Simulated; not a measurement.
# BaBi2In2, r2SCAN0: a self-consistent calculation at fixed positions

Program: an electronic-structure code (development build), plane waves with its own PAW datasets. The cell is a known structure type with other elements put in, at an estimated volume. It was generated, and needn't be a real material.

## Input

Lengths are in Å, energies in eV and positions fractional. Keys for the starting density, mixing and convergence are left out.

```yaml
crystal:
  lattice:
    - [5.054988, 0.0, 0.0]
    - [-2.527494, 4.377752, 0.0]
    - [0.0, 0.0, 8.301915]
  atoms:
    - { symbol: Ba, position: [0.0, 0.0, 0.0] }
    - { symbol: Bi, position: [0.6667, 0.3333, 0.24992] }
    - { symbol: Bi, position: [0.3333, 0.6667, 0.75008] }
    - { symbol: In, position: [0.6667, 0.3333, 0.6276] }
    - { symbol: In, position: [0.3333, 0.6667, 0.3724] }
kpoints:
  mp_grid: { grid: [3, 3, 1], shift: [0, 0, 0] }
magnetization:
  spin_polarized: false
scf:
  occupations: { method: fermi_dirac }
hamiltonian:
  pseudopotentials: { kind: paw }
  xc: r2scan0
basis:
  ecutwfc: 500
```

## Result

The hybrid ran on the mesh above. Its free energy and density were then corrected to a 4×4×2 mesh, by adding the change that an r2SCAN run showed between the two meshes.

- Free energy: -42007.4137 eV per cell, -8401.4827 eV per atom (its zero depends on the PAW datasets)
- Valence electrons: 66
- k-points at the start of the run: 4
- Spin: not polarised

Electrons near each atom are the smooth valence density's integral over a sphere (radii in Å: Ba 1.40, Bi 1.40, In 1.40). The spheres may overlap, only waves up to 11 Å⁻¹ are summed, and the values aren't ionic charges.

| Atom | Electrons |
|---|---|
| Ba 1 | 7.33 |
| Bi 2 | 12.93 |
| Bi 3 | 12.93 |
| In 4 | 11.36 |
| In 5 | 11.36 |

Long-wave Fourier components of the smooth valence density, as its integral over the cell times exp(-iG·r), in electrons:

| h k l | d, Å | Re | Im |
|---|---|---|---|
| 0 0 1 | 8.302 | -8.22 | 0.00 |
| 1 0 0 | 4.378 | -15.0 | 0.00 |
| 0 1 0 | 4.378 | -15.0 | 0.00 |
| 1 -1 0 | 4.378 | -15.0 | 0.00 |
| 0 0 2 | 4.151 | -16.3 | 0.00 |
| 0 1 1 | 3.872 | 5.22 | 0.00 |
| 0 1 -1 | 3.872 | 17.2 | 0.00 |
| 1 0 1 | 3.872 | 17.2 | 0.00 |
| 1 0 -1 | 3.872 | 5.22 | 0.00 |
| 1 -1 1 | 3.872 | 5.24 | 0.00 |
| 1 -1 -1 | 3.872 | 17.2 | 0.00 |
| 0 1 2 | 3.012 | -1.55 | 0.00 |
| 0 1 -2 | 3.012 | 24.7 | 0.00 |
| 1 0 2 | 3.012 | 24.7 | 0.00 |

This state isn't known to be the ground state.
